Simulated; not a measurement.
# Re2Ge2Se2, PBE: a self-consistent calculation at fixed positions

Program: an electronic-structure code (development build), plane waves with its own PAW datasets. The cell is a known structure type with other elements put in, then strained and with its atoms displaced. It was generated, and needn't be a real material.

## Input

Lengths are in Å, energies in eV and positions fractional. Keys for the starting density, mixing and convergence are left out.

```yaml
crystal:
  lattice:
    - [-2.193663, 3.677484, 4.097609]
    - [4.322649, 0.115398, -0.148886]
    - [2.382549, 3.799742, -4.104202]
  atoms:
    - { symbol: Re, position: [0.581212, 0.60547, 0.399815] }
    - { symbol: Re, position: [0.2182, 0.726659, 0.77982] }
    - { symbol: Ge, position: [0.639062, 0.300918, 0.998691] }
    - { symbol: Ge, position: [0.995619, 0.32056, 0.356185] }
    - { symbol: Se, position: [0.208436, 0.010544, 0.194759] }
    - { symbol: Se, position: [0.787349, 2.3e-05, 0.807221] }
kpoints:
  mp_grid: { grid: [4, 5, 4], shift: [0.0, 0.5, 0.5] }
magnetization:
  spin_polarized: false
scf:
  occupations: { method: fermi_dirac, width: 0.1193 }
hamiltonian:
  pseudopotentials: { kind: paw }
  xc: pbe
basis:
  ecutwfc: 420
```

## Result

- Free energy: -41253.9284 eV per cell, -6875.6547 eV per atom (its zero depends on the PAW datasets)
- Energy extrapolated to zero smearing: -41253.6957 eV per cell
- Valence electrons: 90
- k-points at the start of the run: 40
- Spin: not polarised

Electrons near each atom are the smooth valence density's integral over a sphere (radii in Å: Re 1.40, Ge 1.40, Se 1.40). The spheres may overlap, only waves up to 11 Å⁻¹ are summed, and the values aren't ionic charges.

| Atom | Electrons |
|---|---|
| Re 1 | 13.06 |
| Re 2 | 13.00 |
| Ge 3 | 12.84 |
| Ge 4 | 12.73 |
| Se 5 | 14.90 |
| Se 6 | 14.90 |

Long-wave Fourier components of the smooth valence density, as its integral over the cell times exp(-iG·r), in electrons:

| h k l | d, Å | Re | Im |
|---|---|---|---|
| 1 0 0 | 5.475 | 2.92 | 3.75 |
| 0 0 1 | 5.470 | 6.65 | -4.72 |
| 1 0 -1 | 4.020 | 5.61 | 4.05 |
| 1 -1 -1 | 3.908 | 2.81 | -3.19 |
| 0 1 1 | 3.821 | -0.36 | -0.84 |
| 1 0 1 | 3.735 | -13.6 | 0.74 |
| 0 1 0 | 3.700 | 7.13 | -4.75 |
| 1 -1 0 | 3.653 | -3.80 | 1.74 |
| 1 -1 -2 | 2.853 | 23.1 | -8.86 |
| 2 -1 -1 | 2.782 | 19.9 | -10.0 |
| 0 1 2 | 2.765 | -17.6 | -21.3 |
| 2 0 0 | 2.737 | -13.3 | -18.0 |
| 0 0 2 | 2.735 | -13.1 | 18.8 |
| 1 1 0 | 2.693 | 18.5 | -9.13 |

This state isn't known to be the ground state.
